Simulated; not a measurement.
# BiAgRb2Br6, LDA: a self-consistent calculation at fixed positions

Program: an electronic-structure code (development build), plane waves with its own PAW datasets. The cell is a known structure type with other elements put in, then strained and with its atoms displaced. It was generated, and needn't be a real material.

## Input

Lengths are in Å, energies in eV and positions fractional. Keys for the starting density, mixing and convergence are left out.

```yaml
crystal:
  lattice:
    - [-0.022542, 5.23347, 5.345286]
    - [5.351581, -0.112013, 5.434758]
    - [5.390116, 5.361476, -0.150548]
  atoms:
    - { symbol: Bi, position: [0.009428, 0.018099, 0.983302] }
    - { symbol: Ag, position: [0.49821, 0.508954, 0.508151] }
    - { symbol: Rb, position: [0.738263, 0.735465, 0.763685] }
    - { symbol: Rb, position: [0.267379, 0.260567, 0.240308] }
    - { symbol: Br, position: [0.749118, 0.733235, 0.246326] }
    - { symbol: Br, position: [0.255191, 0.256699, 0.722644] }
    - { symbol: Br, position: [0.283182, 0.755131, 0.729158] }
    - { symbol: Br, position: [0.751295, 0.231236, 0.252446] }
    - { symbol: Br, position: [0.780612, 0.235479, 0.749624] }
    - { symbol: Br, position: [0.237162, 0.741845, 0.263905] }
kpoints:
  mp_grid: { grid: [3, 3, 3], shift: [0.5, 0.0, 0.5] }
magnetization:
  spin_polarized: false
scf:
  occupations: { method: fermi_dirac }
  lower_state_search: "off"
hamiltonian:
  pseudopotentials: { kind: paw }
  xc: lda
basis:
  ecutwfc: 420
```

## Result

- Free energy: -42058.2385 eV per cell, -4205.8238 eV per atom (its zero depends on the PAW datasets)
- Energy extrapolated to zero smearing: -42058.2382 eV per cell
- Valence electrons: 94
- k-points at the start of the run: 14
- Spin: not polarised

Electrons near each atom are the smooth valence density's integral over a sphere (radii in Å: Bi 1.40, Ag 1.40, Rb 1.40, Br 1.40). The spheres may overlap, only waves up to 11 Å⁻¹ are summed, and the values aren't ionic charges.

| Atom | Electrons |
|---|---|
| Bi 1 | 12.89 |
| Ag 2 | 18.07 |
| Rb 3 | 7.42 |
| Rb 4 | 7.42 |
| Br 5 | 6.09 |
| Br 6 | 6.12 |
| Br 7 | 6.15 |
| Br 8 | 6.12 |
| Br 9 | 6.19 |
| Br 10 | 6.11 |

Long-wave Fourier components of the smooth valence density, as its integral over the cell times exp(-iG·r), in electrons:

| h k l | d, Å | Re | Im |
|---|---|---|---|
| 0 0 1 | 6.356 | -5.81 | 1.96 |
| 0 1 0 | 6.296 | -5.55 | -0.28 |
| 1 0 0 | 6.159 | -5.74 | -0.89 |
| 1 1 1 | 6.125 | -1.39 | 0.74 |
| 1 1 0 | 5.461 | 25.5 | -3.44 |
| 0 1 1 | 5.382 | 25.4 | -1.25 |
| 1 0 1 | 5.349 | 25.5 | 1.68 |
| 0 1 -1 | 3.909 | 26.7 | -2.47 |
| 1 0 -1 | 3.855 | 26.6 | 1.44 |
| 1 2 1 | 3.812 | 26.4 | -5.14 |
| 1 1 2 | 3.799 | 26.3 | -0.24 |
| 1 -1 0 | 3.789 | 26.7 | 3.05 |
| 2 1 1 | 3.740 | 26.1 | -3.89 |
| 1 1 -1 | 3.335 | -9.07 | -2.42 |

This state isn't known to be the ground state.
